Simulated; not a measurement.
# SiSe2, a composed functional: a self-consistent calculation at fixed positions

Program: an electronic-structure code (development build), plane waves with its own PAW datasets. The cell is a known structure type with other elements put in, at an estimated volume. It was generated, and needn't be a real material.

## Input

Lengths are in Å, energies in eV and positions fractional. Keys for the starting density, mixing and convergence are left out.

```yaml
crystal:
  lattice:
    - [3.612145, 0.0, 0.0]
    - [-1.806073, 3.128213, 0.0]
    - [0.0, 0.0, 5.824696]
  atoms:
    - { symbol: Si, position: [0.0, 0.0, 0.0] }
    - { symbol: Se, position: [0.33333, 0.66667, 0.25] }
    - { symbol: Se, position: [0.66667, 0.33333, 0.75] }
kpoints:
  mp_grid: { grid: [6, 6, 3], shift: [0.0, 0.0, 0.5] }
magnetization:
  spin_polarized: false
scf:
  occupations: { method: fermi_dirac }
  lower_state_search: "off"
hamiltonian:
  pseudopotentials: { kind: paw }
  xc: { exchange: b88, correlation: none }
basis:
  ecutwfc: 420
```

## Result

- Free energy: -11493.6895 eV per cell, -3831.2298 eV per atom (its zero depends on the PAW datasets)
- Energy extrapolated to zero smearing: -11493.6860 eV per cell
- Valence electrons: 36
- k-points at the start of the run: 17
- Spin: not polarised

Electrons near each atom are the smooth valence density's integral over a sphere (radii in Å: Si 1.40, Se 1.40). The spheres may overlap, only waves up to 11 Å⁻¹ are summed, and the values aren't ionic charges.

| Atom | Electrons |
|---|---|
| Si 1 | 3.31 |
| Se 2 | 15.00 |
| Se 3 | 15.00 |

Long-wave Fourier components of the smooth valence density, as its integral over the cell times exp(-iG·r), in electrons:

| h k l | d, Å | Re | Im |
|---|---|---|---|
| 0 0 1 | 5.825 | 2.74 | 0.00 |
| 0 1 0 | 3.128 | -10.1 | 0.00 |
| 1 0 0 | 3.128 | -10.1 | 0.00 |
| 1 -1 0 | 3.128 | -10.1 | 0.00 |
| 0 0 2 | 2.912 | -20.4 | 0.00 |
| 0 1 1 | 2.756 | 18.6 | 0.00 |
| 0 1 -1 | 2.756 | -17.1 | 0.00 |
| 1 0 1 | 2.756 | -17.1 | 0.00 |
| 1 0 -1 | 2.756 | 18.6 | 0.00 |
| 1 -1 1 | 2.756 | 18.6 | 0.00 |
| 1 -1 -1 | 2.756 | -17.1 | 0.00 |
| 0 1 2 | 2.132 | 8.43 | 0.00 |
| 0 1 -2 | 2.132 | 8.31 | 0.00 |
| 1 0 2 | 2.132 | 8.31 | 0.00 |

This state isn't known to be the ground state.
